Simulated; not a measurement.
# Pb4Mg4Ba2, r2SCAN: a self-consistent calculation at fixed positions

Program: an electronic-structure code (development build), plane waves with its own PAW datasets. The cell is a slab in vacuum. It was generated, and needn't be a real material.

## Input

Lengths are in Å, energies in eV and positions fractional. Keys for the starting density, mixing and convergence are left out.

```yaml
crystal:
  lattice:
    - [7.132422, 0.0, 0.0]
    - [-0.000425, 12.212484, 0.0]
    - [0.0, 0.0, 18.95768438]
  atoms:
    - { symbol: Pb, position: [0.64396, 0.864358, 0.46358607] }
    - { symbol: Pb, position: [0.118902, 0.139077, 0.4494103] }
    - { symbol: Mg, position: [0.390968, 0.002761, 0.551633] }
    - { symbol: Mg, position: [0.8874, 0.989327, 0.54800419] }
    - { symbol: Mg, position: [0.592929, 0.625195, 0.45511036] }
    - { symbol: Mg, position: [0.103129, 0.380359, 0.44943096] }
    - { symbol: Ba, position: [0.610356, 0.250316, 0.45096846] }
    - { symbol: Ba, position: [0.147275, 0.748604, 0.448367] }
    - { symbol: Pb, position: [0.390133, 0.513731, 0.54883729] }
    - { symbol: Pb, position: [0.881436, 0.500635, 0.54771428] }
kpoints:
  mp_grid: { grid: [3, 2, 1], shift: [0.0, 0.0, 0.0] }
magnetization:
  spin_polarized: false
scf:
  occupations: { method: fermi_dirac, width: 0.0209 }
  lower_state_search: "off"
hamiltonian:
  pseudopotentials: { kind: paw }
  xc: r2scan
efield:
  axis: 3
  dipole_correction: true
basis:
  ecutwfc: 500
```

## Result

- Free energy: -67314.2991 eV per cell, -6731.4299 eV per atom (its zero depends on the PAW datasets)
- Energy extrapolated to zero smearing: -67314.2907 eV per cell
- Valence electrons: 116
- k-points at the start of the run: 4
- Spin: not polarised

Electrons near each atom are the smooth valence density's integral over a sphere (radii in Å: Pb 1.40, Mg 1.40, Ba 1.40). The spheres may overlap, only waves up to 11 Å⁻¹ are summed, and the values aren't ionic charges.

| Atom | Electrons |
|---|---|
| Pb 1 | 12.07 |
| Pb 2 | 12.02 |
| Mg 3 | 8.69 |
| Mg 4 | 8.73 |
| Mg 5 | 8.87 |
| Mg 6 | 8.79 |
| Ba 7 | 7.29 |
| Ba 8 | 7.30 |
| Pb 9 | 12.02 |
| Pb 10 | 11.98 |

Long-wave Fourier components of the smooth valence density, as its integral over the cell times exp(-iG·r), in electrons:

| h k l | d, Å | Re | Im |
|---|---|---|---|
| 0 0 1 | 18.958 | -109 | -4.83 |
| 0 1 0 | 12.213 | -4.10 | 1.74 |
| 0 1 1 | 10.267 | 2.29 | -4.61 |
| 0 1 -1 | 10.267 | 5.18 | 0.79 |
| 0 0 2 | 9.479 | 89.0 | 8.49 |
| 0 1 2 | 7.488 | -0.27 | 6.92 |
| 0 1 -2 | 7.488 | -5.27 | -2.21 |
| 1 0 0 | 7.132 | -0.77 | 0.25 |
| 1 0 1 | 6.676 | -0.24 | -1.92 |
| 1 0 -1 | 6.676 | 2.12 | 0.70 |
| 0 0 3 | 6.319 | -61.7 | -10.3 |
| 1 -1 0 | 6.159 | 11.2 | 14.0 |
| 1 1 0 | 6.159 | -9.04 | -11.8 |
| 0 2 0 | 6.106 | 23.8 | -1.29 |

This state isn't known to be the ground state.
